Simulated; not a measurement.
# Pd2Si2Ce, a composed functional: a self-consistent calculation at fixed positions

Program: an electronic-structure code (development build), plane waves with its own PAW datasets. The cell is a crystal's, with a point defect. It was generated, and needn't be a real material.

## Input

Lengths are in Å, energies in eV and positions fractional. Keys for the starting density, mixing and convergence are left out.

```yaml
crystal:
  lattice:
    - [0.019484, 4.244333, -0.001155]
    - [4.287471, 0.019484, -0.006756]
    - [2.161385, 2.133261, -4.95562]
  atoms:
    - { symbol: Pd, position: [0.77557, 0.238934, 0.507282] }
    - { symbol: Pd, position: [0.215611, 0.729913, 0.520875] }
    - { symbol: Si, position: [0.371718, 0.387394, 0.253065] }
    - { symbol: Si, position: [0.608647, 0.597656, 0.748722] }
    - { symbol: Ce, position: [0.999683, 0.014882, 0.000577] }
kpoints:
  mp_grid: { grid: [5, 5, 4], shift: [0.5, 0.0, 0.0] }
magnetization:
  spin_polarized: false
scf:
  occupations: { method: fermi_dirac }
  lower_state_search: "off"
hamiltonian:
  pseudopotentials: { kind: paw }
  xc: { exchange: { slater: 0.26, pbe: 0.74 }, correlation: lda }
basis:
  ecutwfc: 420
```

## Result

- Free energy: -21815.9618 eV per cell, -4363.1924 eV per atom (its zero depends on the PAW datasets)
- Energy extrapolated to zero smearing: -21815.8412 eV per cell
- Valence electrons: 56
- k-points at the start of the run: 51
- Spin: not polarised

Electrons near each atom are the smooth valence density's integral over a sphere (radii in Å: Pd 1.40, Si 1.40, Ce 1.40). The spheres may overlap, only waves up to 11 Å⁻¹ are summed, and the values aren't ionic charges.

| Atom | Electrons |
|---|---|
| Pd 1 | 17.59 |
| Pd 2 | 17.60 |
| Si 3 | 3.59 |
| Si 4 | 3.71 |
| Ce 5 | 9.31 |

Long-wave Fourier components of the smooth valence density, as its integral over the cell times exp(-iG·r), in electrons:

| h k l | d, Å | Re | Im |
|---|---|---|---|
| 0 0 1 | 4.952 | -22.1 | 2.66 |
| 0 1 1 | 3.939 | 3.84 | -0.76 |
| 0 1 0 | 3.930 | 2.71 | -0.86 |
| 1 0 1 | 3.902 | -0.02 | 0.09 |
| 1 0 0 | 3.900 | 8.92 | -0.03 |
| 1 1 1 | 3.030 | -16.4 | -1.06 |
| 1 -1 0 | 3.003 | -16.3 | 2.10 |
| 0 1 2 | 2.620 | 5.77 | -0.41 |
| 0 1 -1 | 2.612 | 5.73 | 0.00 |
| 1 0 2 | 2.606 | 6.54 | -0.28 |
| 1 0 -1 | 2.605 | -0.34 | -0.47 |
| 1 1 2 | 2.588 | 23.4 | -1.40 |
| 1 1 0 | 2.582 | 23.4 | 2.21 |
| 1 -1 -1 | 2.570 | 23.1 | 0.68 |

This state isn't known to be the ground state.
